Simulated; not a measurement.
# P8Si4, PBE: a self-consistent calculation at fixed positions

Program: an electronic-structure code (development build), plane waves with its own PAW datasets. The cell matches entry 8104412 of the Crystallography Open Database, at 1.030 times its volume per atom.

## Input

Lengths are in Å, energies in eV and positions fractional. Keys for the starting density, mixing and convergence are left out.

```yaml
crystal:
  lattice:
    - [5.746792, 0.0, 0.0]
    - [0.0, 5.746792, 0.0]
    - [0.0, 0.0, 5.746792]
  atoms:
    - { symbol: P, position: [0.39064, 0.39064, 0.39064] }
    - { symbol: P, position: [0.10936, 0.60936, 0.89064] }
    - { symbol: P, position: [0.89064, 0.10936, 0.60936] }
    - { symbol: P, position: [0.60936, 0.89064, 0.10936] }
    - { symbol: P, position: [0.60936, 0.60936, 0.60936] }
    - { symbol: P, position: [0.89064, 0.39064, 0.10936] }
    - { symbol: P, position: [0.10936, 0.89064, 0.39064] }
    - { symbol: P, position: [0.39064, 0.10936, 0.89064] }
    - { symbol: Si, position: [0.0, 0.0, 0.0] }
    - { symbol: Si, position: [0.5, 0.0, 0.5] }
    - { symbol: Si, position: [0.5, 0.5, 0.0] }
    - { symbol: Si, position: [0.0, 0.5, 0.5] }
kpoints:
  mp_grid: { grid: [3, 3, 3], shift: [0.5, 0.5, 0.5] }
magnetization:
  spin_polarized: false
scf:
  occupations: { method: fermi_dirac }
  lower_state_search: "off"
hamiltonian:
  pseudopotentials: { kind: paw }
  xc: pbe
basis:
  ecutwfc: 420
```

## Result

- Free energy: -8590.3674 eV per cell, -715.8639 eV per atom (its zero depends on the PAW datasets)
- Energy extrapolated to zero smearing: -8590.3181 eV per cell
- Valence electrons: 56
- k-points at the start of the run: 4
- Spin: not polarised

Electrons near each atom are the smooth valence density's integral over a sphere (radii in Å: P 1.39, Si 1.40). The spheres may overlap, only waves up to 11 Å⁻¹ are summed, and the values aren't ionic charges.

| Atom | Electrons |
|---|---|
| P 1 | 4.79 |
| P 2 | 4.79 |
| P 3 | 4.79 |
| P 4 | 4.79 |
| P 5 | 4.79 |
| P 6 | 4.79 |
| P 7 | 4.79 |
| P 8 | 4.79 |
| Si 9 | 3.61 |
| Si 10 | 3.61 |
| Si 11 | 3.61 |
| Si 12 | 3.61 |

Long-wave Fourier components of the smooth valence density, as its integral over the cell times exp(-iG·r), in electrons:

| h k l | d, Å | Re | Im |
|---|---|---|---|
| 1 1 1 | 3.318 | -2.50 | 0.00 |
| 1 1 -1 | 3.318 | -2.50 | 0.00 |
| 1 -1 1 | 3.318 | -2.50 | 0.00 |
| 1 -1 -1 | 3.318 | -2.50 | 0.00 |
| 0 0 2 | 2.873 | 6.25 | 0.00 |
| 0 2 0 | 2.873 | 6.25 | 0.00 |
| 2 0 0 | 2.873 | 6.25 | 0.00 |
| 0 2 1 | 2.570 | 5.92 | 0.00 |
| 0 2 -1 | 2.570 | -5.92 | 0.00 |
| 1 0 2 | 2.570 | 5.92 | 0.00 |
| 1 0 -2 | 2.570 | -5.92 | 0.00 |
| 2 1 0 | 2.570 | 5.92 | 0.00 |
| 2 -1 0 | 2.570 | -5.92 | 0.00 |
| 1 1 2 | 2.346 | -3.32 | 0.00 |

This state isn't known to be the ground state.
